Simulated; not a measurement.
# Si4Ba, PBE0: a self-consistent calculation at fixed positions

Program: an electronic-structure code (development build), plane waves with its own PAW datasets. The cell is a known structure type with other elements put in, at an estimated volume. It was generated, and needn't be a real material.

## Input

Lengths are in Å, energies in eV and positions fractional. Keys for the starting density, mixing and convergence are left out.

```yaml
crystal:
  lattice:
    - [0.0, 4.413802, 0.0]
    - [4.413802, 0.0, 0.0]
    - [2.206901, 2.206901, -5.231711]
  atoms:
    - { symbol: Si, position: [0.75, 0.25, 0.5] }
    - { symbol: Si, position: [0.25, 0.75, 0.5] }
    - { symbol: Si, position: [0.377, 0.377, 0.246] }
    - { symbol: Si, position: [0.623, 0.623, 0.754] }
    - { symbol: Ba, position: [0.0, 0.0, 0.0] }
kpoints:
  mp_grid: { grid: [3, 3, 2], shift: [0, 0, 0] }
magnetization:
  spin_polarized: false
scf:
  occupations: { method: fermi_dirac }
hamiltonian:
  pseudopotentials: { kind: paw }
  xc: pbe0
basis:
  ecutwfc: 420
```

## Result

The hybrid ran on the mesh above. Its free energy and density were then corrected to a 5×5×4 mesh, by adding the change that a PBE run showed between the two meshes.

- Free energy: -8498.9147 eV per cell, -1699.7829 eV per atom (its zero depends on the PAW datasets)
- Valence electrons: 26
- k-points at the start of the run: 8
- Spin: not polarised

Electrons near each atom are the smooth valence density's integral over a sphere (radii in Å: Si 1.40, Ba 1.40). The spheres may overlap, only waves up to 11 Å⁻¹ are summed, and the values aren't ionic charges.

| Atom | Electrons |
|---|---|
| Si 1 | 3.25 |
| Si 2 | 3.25 |
| Si 3 | 3.35 |
| Si 4 | 3.35 |
| Ba 5 | 7.44 |

Long-wave Fourier components of the smooth valence density, as its integral over the cell times exp(-iG·r), in electrons:

| h k l | d, Å | Re | Im |
|---|---|---|---|
| 0 0 1 | 5.232 | 1.55 | 0.00 |
| 0 1 0 | 4.067 | 2.45 | 0.00 |
| 0 1 1 | 4.067 | 2.46 | 0.00 |
| 1 0 0 | 4.067 | 2.45 | 0.00 |
| 1 0 1 | 4.067 | 2.46 | 0.00 |
| 1 1 1 | 3.121 | 3.61 | 0.00 |
| 1 -1 0 | 3.121 | 3.59 | 0.00 |
| 0 1 2 | 2.736 | 3.89 | 0.00 |
| 0 1 -1 | 2.736 | 3.87 | 0.00 |
| 1 0 2 | 2.736 | 3.89 | 0.00 |
| 1 0 -1 | 2.736 | 3.87 | 0.00 |
| 1 1 0 | 2.680 | 4.09 | 0.00 |
| 1 1 2 | 2.680 | 4.06 | 0.00 |
| 1 -1 1 | 2.680 | 4.07 | 0.00 |

This state isn't known to be the ground state.
